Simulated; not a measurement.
# I2Na2F4H8, r2SCAN: a self-consistent calculation at fixed positions

Program: an electronic-structure code (development build), plane waves with its own PAW datasets. The cell is a known structure type with other elements put in, then strained and with its atoms displaced. It was generated, and needn't be a real material.

## Input

Lengths are in Å, energies in eV and positions fractional. Keys for the starting density, mixing and convergence are left out.

```yaml
crystal:
  lattice:
    - [6.098371, -0.00786, -0.007808]
    - [-3.044356, 6.634466, 0.007262]
    - [-1.067285, -3.173795, 6.467469]
  atoms:
    - { symbol: I, position: [0.13326, 0.874157, 0.224124] }
    - { symbol: I, position: [0.85747, 0.118971, 0.774548] }
    - { symbol: Na, position: [0.818157, 0.6497, 0.47577] }
    - { symbol: Na, position: [0.184014, 0.358751, 0.51917] }
    - { symbol: F, position: [0.36956, 0.511859, 0.285349] }
    - { symbol: F, position: [0.623061, 0.490048, 0.720351] }
    - { symbol: F, position: [0.214601, 0.722432, 0.705274] }
    - { symbol: F, position: [0.782034, 0.269828, 0.28965] }
    - { symbol: H, position: [0.381633, 0.846525, 0.728024] }
    - { symbol: H, position: [0.624738, 0.154952, 0.270182] }
    - { symbol: H, position: [0.205436, 0.734662, 0.851371] }
    - { symbol: H, position: [0.784208, 0.247488, 0.143352] }
    - { symbol: H, position: [0.283932, 0.396322, 0.152046] }
    - { symbol: H, position: [0.73095, 0.616386, 0.849532] }
    - { symbol: H, position: [0.344277, 0.63659, 0.276081] }
    - { symbol: H, position: [0.648282, 0.370269, 0.71635] }
kpoints:
  mp_grid: { grid: [4, 3, 3], shift: [0.0, 0.0, 0.5] }
magnetization:
  spin_polarized: false
scf:
  occupations: { method: fermi_dirac }
  lower_state_search: "off"
hamiltonian:
  pseudopotentials: { kind: paw }
  xc: r2scan
basis:
  ecutwfc: 500
```

## Result

- Free energy: -21387.4123 eV per cell, -1336.7133 eV per atom (its zero depends on the PAW datasets)
- Energy extrapolated to zero smearing: -21387.3545 eV per cell
- Valence electrons: 88
- k-points at the start of the run: 19
- Spin: not polarised

Electrons near each atom are the smooth valence density's integral over a sphere (radii in Å: I 1.40, Na 1.40, F 0.96, H 0.66). The spheres may overlap, only waves up to 11 Å⁻¹ are summed, and the values aren't ionic charges.

| Atom | Electrons |
|---|---|
| I 1 | 15.07 |
| I 2 | 15.07 |
| Na 3 | 8.25 |
| Na 4 | 8.25 |
| F 5 | 6.96 |
| F 6 | 6.98 |
| F 7 | 6.91 |
| F 8 | 6.96 |
| H 9 | 0.96 |
| H 10 | 1.14 |
| H 11 | 0.81 |
| H 12 | 0.86 |
| H 13 | 1.12 |
| H 14 | 1.05 |
| H 15 | 0.90 |
| H 16 | 1.08 |

Long-wave Fourier components of the smooth valence density, as its integral over the cell times exp(-iG·r), in electrons:

| h k l | d, Å | Re | Im |
|---|---|---|---|
| 0 0 1 | 6.468 | -15.9 | -0.23 |
| 0 1 0 | 5.953 | -4.86 | 0.86 |
| 0 1 -1 | 5.847 | 7.21 | -0.45 |
| 1 -1 0 | 5.534 | -1.11 | 0.59 |
| 1 0 0 | 5.219 | 16.7 | 0.28 |
| 1 0 -1 | 4.953 | 13.9 | 1.19 |
| 1 -1 1 | 4.322 | -21.5 | -0.50 |
| 1 -1 -1 | 4.097 | 9.67 | -0.42 |
| 0 1 1 | 3.652 | 19.2 | -0.12 |
| 0 1 -2 | 3.578 | -17.3 | 0.28 |
| 1 1 -1 | 3.572 | 10.2 | -0.46 |
| 1 0 1 | 3.525 | -14.9 | -0.21 |
| 1 -2 1 | 3.470 | -25.7 | 1.12 |
| 1 -2 0 | 3.429 | -36.7 | -0.58 |

This state isn't known to be the ground state.
